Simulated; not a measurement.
# TlI2F, PBE: a self-consistent calculation at fixed positions

Program: an electronic-structure code (development build), plane waves with its own PAW datasets. The system is an isolated atom, molecule or cluster in a periodic box.

## Input

Lengths are in Å, energies in eV and positions fractional. Keys for the starting density, mixing and convergence are left out.

```yaml
crystal:
  lattice:
    - [16.408272, 0.0, 0.0]
    - [0.0, 16.408272, 0.0]
    - [0.0, 0.0, 16.408272]
  atoms:
    - { symbol: Tl, position: [0.5, 0.5, 0.5] }
    - { symbol: I, position: [0.657835239, 0.5, 0.5] }
    - { symbol: I, position: [0.421082381, 0.636689326, 0.5] }
    - { symbol: F, position: [0.438302452, 0.393136712, 0.5] }
kpoints:
  mp_grid: { grid: [1, 1, 1], shift: [0.0, 0.0, 0.0] }
magnetization:
  spin_polarized: false
scf:
  occupations: { method: cold, width: 0.0363 }
  lower_state_search: "off"
hamiltonian:
  pseudopotentials: { kind: paw }
  xc: pbe
basis:
  ecutwfc: 420
```

## Result

- Free energy: -27277.7222 eV per cell, -6819.4306 eV per atom (its zero depends on the PAW datasets)
- Energy extrapolated to zero smearing: -27277.7222 eV per cell
- Valence electrons: 54
- k-points at the start of the run: 1
- Spin: not polarised

Electrons near each atom are the smooth valence density's integral over a sphere (radii in Å: Tl 1.40, I 1.40, F 0.96). The spheres may overlap, only waves up to 11 Å⁻¹ are summed, and the values aren't ionic charges.

| Atom | Electrons |
|---|---|
| Tl 1 | 11.41 |
| I 2 | 15.09 |
| I 3 | 15.09 |
| F 4 | 6.64 |

Long-wave Fourier components of the smooth valence density, as its integral over the cell times exp(-iG·r), in electrons:

| h k l | d, Å | Re | Im |
|---|---|---|---|
| 0 0 1 | 16.408 | -52.9 | 0.00 |
| 0 1 0 | 16.408 | -45.6 | 8.16 |
| 1 0 0 | 16.408 | -42.8 | 3.33 |
| 0 1 1 | 11.602 | 44.6 | -7.94 |
| 0 1 -1 | 11.602 | 44.6 | -7.94 |
| 1 0 1 | 11.602 | 42.0 | -3.22 |
| 1 0 -1 | 11.602 | 42.0 | -3.22 |
| 1 1 0 | 11.602 | 39.7 | -13.3 |
| 1 -1 0 | 11.602 | 31.3 | 0.32 |
| 1 1 1 | 9.473 | -38.9 | 12.9 |
| 1 1 -1 | 9.473 | -38.9 | 12.9 |
| 1 -1 1 | 9.473 | -30.8 | -0.29 |
| 1 -1 -1 | 9.473 | -30.8 | -0.29 |
| 0 0 2 | 8.204 | 49.9 | 0.00 |

This state isn't known to be the ground state.
